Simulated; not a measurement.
# SBr, PBE: a self-consistent calculation at fixed positions

Program: an electronic-structure code (development build), plane waves with its own PAW datasets. The cell is a known structure type with other elements put in, at an estimated volume. It was generated, and needn't be a real material.

## Input

Lengths are in Å, energies in eV and positions fractional. Keys for the starting density, mixing and convergence are left out.

```yaml
crystal:
  lattice:
    - [0.0, 2.986048, 2.986048]
    - [2.986048, 0.0, 2.986048]
    - [2.986048, 2.986048, 0.0]
  atoms:
    - { symbol: S, position: [0.0, 0.0, 0.0] }
    - { symbol: Br, position: [0.25, 0.25, 0.25] }
kpoints:
  mp_grid: { grid: [5, 5, 5], shift: [0.0, 0.0, 0.0] }
magnetization:
  spin_polarized: false
scf:
  occupations: { method: gaussian, width: 0.1956 }
  lower_state_search: "off"
hamiltonian:
  pseudopotentials: { kind: paw }
  xc: pbe
basis:
  ecutwfc: 420
```

## Result

- Free energy: -3682.9411 eV per cell, -1841.4706 eV per atom (its zero depends on the PAW datasets)
- Energy extrapolated to zero smearing: -3682.9238 eV per cell
- Valence electrons: 13
- k-points at the start of the run: 10
- Spin: not polarised

Electrons near each atom are the smooth valence density's integral over a sphere (radii in Å: S 1.32, Br 1.40). The spheres may overlap, only waves up to 11 Å⁻¹ are summed, and the values aren't ionic charges.

| Atom | Electrons |
|---|---|
| S 1 | 5.06 |
| Br 2 | 5.96 |

Long-wave Fourier components of the smooth valence density, as its integral over the cell times exp(-iG·r), in electrons:

| h k l | d, Å | Re | Im |
|---|---|---|---|
| 0 0 1 | 3.448 | 3.13 | -3.44 |
| 0 1 0 | 3.448 | 3.13 | -3.44 |
| 1 0 0 | 3.448 | 3.13 | -3.44 |
| 1 1 1 | 3.448 | 3.13 | 3.44 |
| 0 1 1 | 2.986 | -0.22 | 0.00 |
| 1 0 1 | 2.986 | -0.22 | 0.00 |
| 1 1 0 | 2.986 | -0.22 | 0.00 |
| 0 1 -1 | 2.111 | 2.01 | 0.00 |
| 1 0 -1 | 2.111 | 2.01 | 0.00 |
| 1 1 2 | 2.111 | 2.01 | 0.00 |
| 1 2 1 | 2.111 | 2.01 | 0.00 |
| 1 -1 0 | 2.111 | 2.01 | 0.00 |
| 2 1 1 | 2.111 | 2.01 | 0.00 |
| 0 1 2 | 1.801 | 0.44 | 0.37 |

This state isn't known to be the ground state.
